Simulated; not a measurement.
# Mn2Br6Cs2, a composed functional: a self-consistent calculation at fixed positions

Program: an electronic-structure code (development build), plane waves with its own PAW datasets. The cell matches entry 1532232 of the Crystallography Open Database, at 0.971 times its volume per atom.

## Input

Lengths are in Å, energies in eV and positions fractional. Keys for the starting density, mixing and convergence are left out.

```yaml
crystal:
  lattice:
    - [3.772218, 6.533672, 0.0]
    - [-3.772218, 6.533672, 0.0]
    - [0.0, 0.0, 6.456049]
  atoms:
    - { symbol: Mn, position: [0.0, 0.0, 0.0] }
    - { symbol: Mn, position: [0.0, 0.0, 0.5] }
    - { symbol: Br, position: [0.153, 0.153, 0.25] }
    - { symbol: Br, position: [0.847, 0.306, 0.75] }
    - { symbol: Br, position: [0.694, 0.153, 0.25] }
    - { symbol: Br, position: [0.847, 0.847, 0.75] }
    - { symbol: Br, position: [0.153, 0.694, 0.25] }
    - { symbol: Br, position: [0.306, 0.847, 0.75] }
    - { symbol: Cs, position: [0.3333, 0.3334, 0.75] }
    - { symbol: Cs, position: [0.6666, 0.6667, 0.25] }
kpoints:
  mp_grid: { grid: [2, 2, 2], shift: [0, 0, 0] }
magnetization:
  spin_polarized: false
scf:
  occupations: { method: fermi_dirac }
hamiltonian:
  pseudopotentials: { kind: paw }
  xc:
    exchange: pbe
    correlation: pbe
    exx: { coeff: 0.154, omega: 0.213 }
basis:
  ecutwfc: 420
```

## Result

The hybrid ran on the mesh above. Its free energy and density were then corrected to a 3×3×3 mesh, by adding the change that a PBE run showed between the two meshes.

- Free energy: -35857.6287 eV per cell, -3585.7629 eV per atom (its zero depends on the PAW datasets)
- Valence electrons: 90
- k-points at the start of the run: 6
- Spin: not polarised

Electrons near each atom are the smooth valence density's integral over a sphere (radii in Å: Mn 1.40, Br 1.40, Cs 1.40). The spheres may overlap, only waves up to 11 Å⁻¹ are summed, and the values aren't ionic charges.

| Atom | Electrons |
|---|---|
| Mn 1 | 14.25 |
| Mn 2 | 14.25 |
| Br 3 | 6.13 |
| Br 4 | 6.13 |
| Br 5 | 6.13 |
| Br 6 | 6.13 |
| Br 7 | 6.13 |
| Br 8 | 6.13 |
| Cs 9 | 6.68 |
| Cs 10 | 6.68 |

Long-wave Fourier components of the smooth valence density, as its integral over the cell times exp(-iG·r), in electrons:

| h k l | d, Å | Re | Im |
|---|---|---|---|
| 0 1 0 | 6.534 | 29.8 | 0.00 |
| 1 0 0 | 6.534 | 29.8 | 0.00 |
| 1 1 0 | 6.534 | 29.9 | 0.00 |
| 0 1 1 | 4.592 | 2.51 | 0.00 |
| 0 1 -1 | 4.592 | -2.51 | 0.00 |
| 1 0 1 | 4.592 | 2.51 | 0.00 |
| 1 0 -1 | 4.592 | -2.51 | 0.00 |
| 1 1 1 | 4.592 | -2.51 | 0.00 |
| 1 1 -1 | 4.592 | 2.51 | 0.00 |
| 1 -1 0 | 3.772 | 24.2 | 0.01 |
| 1 2 0 | 3.772 | 24.2 | 0.00 |
| 2 1 0 | 3.772 | 24.2 | 0.00 |
| 0 2 0 | 3.267 | 8.57 | 0.00 |
| 2 0 0 | 3.267 | 8.57 | 0.00 |

This state isn't known to be the ground state.
